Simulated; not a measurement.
# Rb4Ga4H8, r2SCAN: a self-consistent calculation at fixed positions

Program: an electronic-structure code (development build), plane waves with its own PAW datasets. The cell matches entry 4106786 of the Crystallography Open Database, at 1.015 times its volume per atom.

## Input

Lengths are in Å, energies in eV and positions fractional. Keys for the starting density, mixing and convergence are left out.

```yaml
crystal:
  lattice:
    - [7.491101, 0.0, 0.0]
    - [0.0, 4.506359, 0.0]
    - [0.0, 0.0, 9.594632]
  atoms:
    - { symbol: Rb, position: [0.3828, 0.25, 0.1734] }
    - { symbol: Rb, position: [0.1172, 0.75, 0.6734] }
    - { symbol: Rb, position: [0.8828, 0.25, 0.3266] }
    - { symbol: Rb, position: [0.6172, 0.75, 0.8266] }
    - { symbol: Ga, position: [0.4365, 0.25, 0.5351] }
    - { symbol: Ga, position: [0.0635, 0.75, 0.0351] }
    - { symbol: Ga, position: [0.9365, 0.25, 0.9649] }
    - { symbol: Ga, position: [0.5635, 0.75, 0.4649] }
    - { symbol: H, position: [0.2229, 0.25, 0.4822] }
    - { symbol: H, position: [0.2771, 0.75, 0.9822] }
    - { symbol: H, position: [0.7229, 0.25, 0.0178] }
    - { symbol: H, position: [0.7771, 0.75, 0.5178] }
    - { symbol: H, position: [0.1044, 0.75, 0.2056] }
    - { symbol: H, position: [0.3956, 0.25, 0.7056] }
    - { symbol: H, position: [0.6044, 0.75, 0.2944] }
    - { symbol: H, position: [0.8956, 0.25, 0.7944] }
kpoints:
  mp_grid: { grid: [3, 4, 2], shift: [0.5, 0.5, 0.0] }
magnetization:
  spin_polarized: false
scf:
  occupations: { method: fermi_dirac, width: 0.0233 }
  lower_state_search: "off"
hamiltonian:
  pseudopotentials: { kind: paw }
  xc: r2scan
basis:
  ecutwfc: 500
```

## Result

- Free energy: -28405.6064 eV per cell, -1775.3504 eV per atom (its zero depends on the PAW datasets)
- Energy extrapolated to zero smearing: -28405.6064 eV per cell
- Valence electrons: 96
- k-points at the start of the run: 8
- Spin: not polarised

Electrons near each atom are the smooth valence density's integral over a sphere (radii in Å: Rb 1.40, Ga 1.40, H 0.66). The spheres may overlap, only waves up to 11 Å⁻¹ are summed, and the values aren't ionic charges.

| Atom | Electrons |
|---|---|
| Rb 1 | 7.44 |
| Rb 2 | 7.44 |
| Rb 3 | 7.44 |
| Rb 4 | 7.44 |
| Ga 5 | 12.29 |
| Ga 6 | 12.29 |
| Ga 7 | 12.29 |
| Ga 8 | 12.29 |
| H 9 | 0.67 |
| H 10 | 0.67 |
| H 11 | 0.67 |
| H 12 | 0.67 |
| H 13 | 0.67 |
| H 14 | 0.67 |
| H 15 | 0.67 |
| H 16 | 0.67 |

Long-wave Fourier components of the smooth valence density, as its integral over the cell times exp(-iG·r), in electrons:

| h k l | d, Å | Re | Im |
|---|---|---|---|
| 1 0 1 | 5.905 | 32.7 | 0.00 |
| 1 0 -1 | 5.905 | 32.7 | 0.00 |
| 0 0 2 | 4.797 | 26.3 | 0.00 |
| 0 1 1 | 4.079 | -7.89 | 0.00 |
| 0 1 -1 | 4.079 | 7.89 | 0.00 |
| 1 0 2 | 4.040 | -19.7 | 0.00 |
| 1 0 -2 | 4.040 | 19.7 | 0.00 |
| 2 0 0 | 3.746 | 28.1 | 0.00 |
| 1 1 1 | 3.582 | 12.5 | 0.00 |
| 1 1 -1 | 3.582 | 12.5 | 0.00 |
| 1 -1 1 | 3.582 | -12.5 | 0.00 |
| 1 -1 -1 | 3.582 | -12.5 | 0.00 |
| 2 0 1 | 3.489 | 8.08 | 0.00 |
| 2 0 -1 | 3.489 | -8.08 | 0.00 |

This state isn't known to be the ground state.
